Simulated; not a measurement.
# Pt3Pb, a composed functional: a self-consistent calculation at fixed positions

Program: an electronic-structure code (development build), plane waves with its own PAW datasets. The cell is strained, with displaced atoms. It was generated, and needn't be a real material.

## Input

Lengths are in Å, energies in eV and positions fractional. Keys for the starting density, mixing and convergence are left out.

```yaml
crystal:
  lattice:
    - [3.88838, -0.035969, -0.01146]
    - [-0.035969, 4.058686, 0.089575]
    - [-0.01146, 0.089575, 3.932982]
  atoms:
    - { symbol: Pt, position: [0.024694, 0.4798, 0.526235] }
    - { symbol: Pt, position: [0.505567, 0.022157, 0.503863] }
    - { symbol: Pt, position: [0.523619, 0.546641, 0.990493] }
    - { symbol: Pb, position: [0.979896, 0.975048, 0.007881] }
kpoints:
  mp_grid: { grid: [3, 3, 3], shift: [0, 0, 0] }
magnetization:
  spin_polarized: false
scf:
  occupations: { method: fermi_dirac }
hamiltonian:
  pseudopotentials: { kind: paw }
  xc:
    exchange: pbe
    correlation: pbe
    exx: { coeff: 0.319, omega: 0.19 }
basis:
  ecutwfc: 420
```

## Result

The hybrid ran on the mesh above. Its free energy and density were then corrected to a 5×5×5 mesh, by adding the change that a PBE run showed between the two meshes.

- Free energy: -49488.5121 eV per cell, -12372.1280 eV per atom (its zero depends on the PAW datasets)
- Valence electrons: 68
- k-points at the start of the run: 14
- Spin: not polarised

Electrons near each atom are the smooth valence density's integral over a sphere (radii in Å: Pt 1.40, Pb 1.40). The spheres may overlap, only waves up to 11 Å⁻¹ are summed, and the values aren't ionic charges.

| Atom | Electrons |
|---|---|
| Pt 1 | 17.27 |
| Pt 2 | 17.29 |
| Pt 3 | 17.34 |
| Pb 4 | 12.40 |

Long-wave Fourier components of the smooth valence density, as its integral over the cell times exp(-iG·r), in electrons:

| h k l | d, Å | Re | Im |
|---|---|---|---|
| 0 1 0 | 4.055 | -3.52 | 1.83 |
| 0 0 1 | 3.930 | -3.78 | 2.84 |
| 1 0 0 | 3.888 | -4.00 | 1.57 |
| 0 1 1 | 2.887 | -2.96 | 4.54 |
| 1 -1 0 | 2.832 | -2.93 | 3.10 |
| 1 1 0 | 2.782 | -4.35 | -0.41 |
| 1 0 -1 | 2.771 | -3.11 | 3.07 |
| 0 1 -1 | 2.761 | -3.11 | 8.95 |
| 1 0 1 | 2.757 | -2.70 | 3.99 |
| 1 -1 -1 | 2.337 | 29.9 | 0.90 |
| 1 1 1 | 2.300 | 28.3 | -4.88 |
| 1 -1 1 | 2.260 | 27.6 | -1.58 |
| 1 1 -1 | 2.242 | 26.8 | -2.14 |
| 0 2 0 | 2.027 | 22.2 | -2.44 |

This state isn't known to be the ground state.
